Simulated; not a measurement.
# Ho2Ag2Sn2, PBE: a self-consistent calculation at fixed positions

Program: an electronic-structure code (development build), plane waves with its own PAW datasets. The cell is strained, with displaced atoms. It was generated, and needn't be a real material.

## Input

Lengths are in Å, energies in eV and positions fractional. Keys for the starting density, mixing and convergence are left out.

```yaml
crystal:
  lattice:
    - [2.31564, 4.258037, -0.021847]
    - [-2.36878, 4.288717, -0.086819]
    - [0.101756, -0.098257, 7.311516]
  atoms:
    - { symbol: Ho, position: [0.051603, 0.05746, 0.047673] }
    - { symbol: Ho, position: [0.97074, 0.063004, 0.461241] }
    - { symbol: Ag, position: [0.280614, 0.376344, 0.671204] }
    - { symbol: Ag, position: [0.724329, 0.648325, 0.212948] }
    - { symbol: Sn, position: [0.331068, 0.358478, 0.226459] }
    - { symbol: Sn, position: [0.686353, 0.619566, 0.745081] }
kpoints:
  mp_grid: { grid: [5, 4, 3], shift: [0.5, 0.5, 0.5] }
magnetization:
  spin_polarized: false
scf:
  occupations: { method: fermi_dirac }
  lower_state_search: "off"
hamiltonian:
  pseudopotentials: { kind: paw }
  xc: pbe
basis:
  ecutwfc: 420
```

## Result

- Free energy: -49864.7304 eV per cell, -8310.7884 eV per atom (its zero depends on the PAW datasets)
- Energy extrapolated to zero smearing: -49864.0435 eV per cell
- Valence electrons: 108
- k-points at the start of the run: 30
- Spin: not polarised

Electrons near each atom are the smooth valence density's integral over a sphere (radii in Å: Ho 1.40, Ag 1.40, Sn 1.40). The spheres may overlap, only waves up to 11 Å⁻¹ are summed, and the values aren't ionic charges.

| Atom | Electrons |
|---|---|
| Ho 1 | 19.08 |
| Ho 2 | 18.98 |
| Ag 3 | 18.15 |
| Ag 4 | 18.29 |
| Sn 5 | 12.51 |
| Sn 6 | 12.32 |

Long-wave Fourier components of the smooth valence density, as its integral over the cell times exp(-iG·r), in electrons:

| h k l | d, Å | Re | Im |
|---|---|---|---|
| 0 0 1 | 7.308 | -3.13 | -11.8 |
| 1 1 0 | 4.272 | 2.12 | -12.2 |
| 0 1 0 | 4.128 | -3.72 | -11.5 |
| 1 0 0 | 4.085 | 16.9 | -1.65 |
| 1 1 -1 | 3.730 | 4.24 | -8.50 |
| 0 0 2 | 3.654 | -13.1 | -23.2 |
| 0 1 -1 | 3.652 | -0.93 | 16.0 |
| 1 1 1 | 3.647 | -8.62 | -16.7 |
| 1 0 1 | 3.584 | 7.73 | -6.10 |
| 1 0 -1 | 3.549 | -8.81 | 8.14 |
| 0 1 1 | 3.539 | 5.28 | -2.61 |
| 1 1 -2 | 2.813 | 33.2 | -17.2 |
| 0 1 -2 | 2.787 | 45.9 | -22.4 |
| 1 1 2 | 2.742 | 37.9 | 3.84 |

This state isn't known to be the ground state.
